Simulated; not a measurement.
# HfH2, PBE with spin-orbit coupling: a self-consistent calculation at fixed positions

Program: an electronic-structure code (development build), plane waves with its own PAW datasets. The cell is a crystal's, with a point defect. It was generated, and needn't be a real material.

## Input

Lengths are in Å, energies in eV and positions fractional. Keys for the starting density, mixing and convergence are left out.

```yaml
crystal:
  lattice:
    - [-1.734913, 1.757235, 2.219541]
    - [1.763968, -1.769656, 2.252618]
    - [1.731347, 1.766091, -2.229446]
  atoms:
    - { symbol: Hf, position: [0.740451, 0.231769, 0.468165] }
    - { symbol: H, position: [0.259531, 0.75769, 0.494121] }
    - { symbol: H, position: [0.006991, 0.027777, 0.003534] }
kpoints:
  mp_grid: { grid: [6, 6, 7], shift: [0.0, 0.5, 0.5] }
magnetization:
  noncollinear: true
  spin_orbit: true
scf:
  occupations: { method: fermi_dirac }
hamiltonian:
  pseudopotentials: { kind: paw_fr }
  xc: pbe
basis:
  ecutwfc: 420
```

## Result

- Free energy: -15772.4365 eV per cell, -5257.4788 eV per atom (its zero depends on the PAW datasets)
- Energy extrapolated to zero smearing: -15772.4275 eV per cell
- Valence electrons: 28
- k-points at the start of the run: 126
- Spin: spinor wavefunctions, with every site's spin moment under 0.01 μB

Electrons near each atom are the smooth valence density's integral over a sphere (radii in Å: Hf 1.40, H 0.66). The spheres may overlap, only waves up to 11 Å⁻¹ are summed, and the values aren't ionic charges.

| Atom | Electrons |
|---|---|
| Hf 1 | 23.97 |
| H 2 | 0.62 |
| H 3 | 0.73 |

Long-wave Fourier components of the smooth valence density, as its integral over the cell times exp(-iG·r), in electrons:

| h k l | d, Å | Re | Im |
|---|---|---|---|
| 0 1 -1 | 2.775 | 1.92 | 15.7 |
| 0 1 0 | 2.772 | 2.49 | -15.8 |
| 1 0 0 | 2.760 | -0.45 | 15.7 |
| 1 0 -1 | 2.736 | -1.64 | -15.5 |
| 1 -1 0 | 2.484 | -15.0 | 0.91 |
| 0 0 1 | 2.479 | -14.6 | -3.02 |
| 1 1 -1 | 2.236 | -13.5 | 0.32 |
| 1 -1 1 | 1.762 | 10.9 | 1.54 |
| 1 -1 -1 | 1.748 | 10.6 | -2.50 |
| 0 2 -1 | 1.673 | 10.2 | 0.11 |
| 1 1 0 | 1.665 | 9.96 | 1.52 |
| 1 1 -2 | 1.656 | 9.78 | -2.21 |
| 2 0 -1 | 1.651 | 9.94 | -0.81 |
| 1 -2 1 | 1.490 | 0.02 | 7.58 |

This state isn't known to be the ground state.
